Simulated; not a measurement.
# LaS2Rb, a composed functional: a self-consistent calculation at fixed positions

Program: an electronic-structure code (development build), plane waves with its own PAW datasets. The cell is a known structure type with other elements put in, then strained and with its atoms displaced. It was generated, and needn't be a real material.

## Input

Lengths are in Å, energies in eV and positions fractional. Keys for the starting density, mixing and convergence are left out.

```yaml
crystal:
  lattice:
    - [2.07712, 3.553321, 0.037514]
    - [-1.962912, 3.487383, 0.010145]
    - [-1.949835, 1.1919, 7.611842]
  atoms:
    - { symbol: La, position: [0.510353, 0.017216, 0.488542] }
    - { symbol: S, position: [0.324924, 0.498117, 0.688561] }
    - { symbol: S, position: [0.735693, 0.466316, 0.358304] }
    - { symbol: Rb, position: [0.961545, 0.061999, 0.976886] }
kpoints:
  mp_grid: { grid: [3, 3, 1], shift: [0, 0, 0] }
magnetization:
  spin_polarized: false
scf:
  occupations: { method: fermi_dirac, width: 0.0209 }
hamiltonian:
  pseudopotentials: { kind: paw }
  xc:
    exchange: pbe
    correlation: pbe
    exx: { coeff: 0.197, omega: 0.205 }
basis:
  ecutwfc: 420
```

## Result

The hybrid ran on the mesh above. Its free energy and density were then corrected to a 5×5×3 mesh, by adding the change that a PBE run showed between the two meshes.

- Free energy: -11333.2484 eV per cell, -2833.3121 eV per atom (its zero depends on the PAW datasets)
- Valence electrons: 32
- k-points at the start of the run: 5
- Spin: not polarised

Electrons near each atom are the smooth valence density's integral over a sphere (radii in Å: La 1.40, S 1.32, Rb 1.40). The spheres may overlap, only waves up to 11 Å⁻¹ are summed, and the values aren't ionic charges.

| Atom | Electrons |
|---|---|
| La 1 | 8.56 |
| S 2 | 5.51 |
| S 3 | 5.73 |
| Rb 4 | 7.49 |

Long-wave Fourier components of the smooth valence density, as its integral over the cell times exp(-iG·r), in electrons:

| h k l | d, Å | Re | Im |
|---|---|---|---|
| 0 0 1 | 7.617 | -6.99 | 1.34 |
| 0 0 2 | 3.808 | 7.14 | 3.45 |
| 1 0 0 | 3.520 | -2.15 | 1.89 |
| 1 1 0 | 3.471 | 2.50 | -0.06 |
| 0 1 1 | 3.413 | 2.66 | -1.11 |
| 1 1 1 | 3.375 | 3.31 | 0.92 |
| 1 0 -1 | 3.375 | 5.05 | 0.01 |
| 0 1 0 | 3.311 | 2.76 | -2.99 |
| 1 0 1 | 3.042 | 13.4 | -0.23 |
| 1 1 -1 | 2.978 | 11.2 | -1.89 |
| 0 1 2 | 2.950 | 10.9 | -0.86 |
| 1 1 2 | 2.806 | 2.97 | -0.48 |
| 1 0 -2 | 2.780 | 4.82 | 1.04 |
| 0 1 -1 | 2.762 | 2.40 | -0.54 |

This state isn't known to be the ground state.
